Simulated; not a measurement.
# Pt4Bi7Cd, r2SCAN: a self-consistent calculation at fixed positions

Program: an electronic-structure code (development build), plane waves with its own PAW datasets. The cell is a crystal's, with a point defect. It was generated, and needn't be a real material.

## Input

Lengths are in Å, energies in eV and positions fractional. Keys for the starting density, mixing and convergence are left out.

```yaml
crystal:
  lattice:
    - [6.661078, -0.11134, 0.029631]
    - [-0.11134, 6.210315, 0.052438]
    - [0.029631, 0.052438, 6.567033]
  atoms:
    - { symbol: Pt, position: [8.4e-05, 0.962444, 0.986543] }
    - { symbol: Pt, position: [0.495878, 0.988081, 0.483718] }
    - { symbol: Pt, position: [0.497419, 0.500275, 0.995381] }
    - { symbol: Pt, position: [0.99507, 0.494248, 0.503008] }
    - { symbol: Bi, position: [0.369195, 0.380032, 0.373494] }
    - { symbol: Bi, position: [0.121501, 0.633131, 0.853363] }
    - { symbol: Bi, position: [0.844995, 0.13199, 0.626699] }
    - { symbol: Bi, position: [0.641713, 0.886338, 0.11862] }
    - { symbol: Bi, position: [0.625032, 0.635797, 0.624066] }
    - { symbol: Bi, position: [0.874694, 0.370002, 0.138453] }
    - { symbol: Bi, position: [0.12344, 0.8626, 0.361603] }
    - { symbol: Cd, position: [0.348928, 0.125725, 0.86519] }
kpoints:
  mp_grid: { grid: [3, 3, 3], shift: [0.5, 0.5, 0.5] }
magnetization:
  spin_polarized: false
scf:
  occupations: { method: fermi_dirac, width: 0.0276 }
  lower_state_search: "off"
hamiltonian:
  pseudopotentials: { kind: paw }
  xc: r2scan
basis:
  ecutwfc: 500
```

## Result

- Free energy: -145292.4372 eV per cell, -12107.7031 eV per atom (its zero depends on the PAW datasets)
- Energy extrapolated to zero smearing: -145292.4300 eV per cell
- Valence electrons: 197
- k-points at the start of the run: 14
- Spin: not polarised

Electrons near each atom are the smooth valence density's integral over a sphere (radii in Å: Pt 1.40, Bi 1.40, Cd 1.40). The spheres may overlap, only waves up to 11 Å⁻¹ are summed, and the values aren't ionic charges.

| Atom | Electrons |
|---|---|
| Pt 1 | 17.43 |
| Pt 2 | 17.31 |
| Pt 3 | 17.17 |
| Pt 4 | 17.42 |
| Bi 5 | 13.02 |
| Bi 6 | 13.14 |
| Bi 7 | 13.04 |
| Bi 8 | 13.00 |
| Bi 9 | 13.08 |
| Bi 10 | 12.97 |
| Bi 11 | 13.05 |
| Cd 12 | 18.85 |

Long-wave Fourier components of the smooth valence density, as its integral over the cell times exp(-iG·r), in electrons:

| h k l | d, Å | Re | Im |
|---|---|---|---|
| 1 0 0 | 6.658 | -1.77 | -3.49 |
| 0 0 1 | 6.566 | 2.15 | 5.05 |
| 0 1 0 | 6.207 | 3.86 | 1.14 |
| 1 0 1 | 4.697 | 3.86 | -5.09 |
| 1 0 -1 | 4.653 | -4.61 | -2.54 |
| 1 -1 0 | 4.621 | -0.53 | -6.94 |
| 0 1 1 | 4.549 | 6.94 | 2.24 |
| 0 1 -1 | 4.474 | 3.16 | -2.77 |
| 1 1 0 | 4.463 | -5.68 | 2.98 |
| 1 -1 -1 | 3.789 | 24.8 | -10.7 |
| 1 -1 1 | 3.768 | 34.3 | -5.19 |
| 1 1 1 | 3.723 | 23.0 | -0.14 |
| 1 1 -1 | 3.660 | 21.0 | 6.45 |
| 2 0 0 | 3.329 | 38.0 | 6.15 |

This state isn't known to be the ground state.
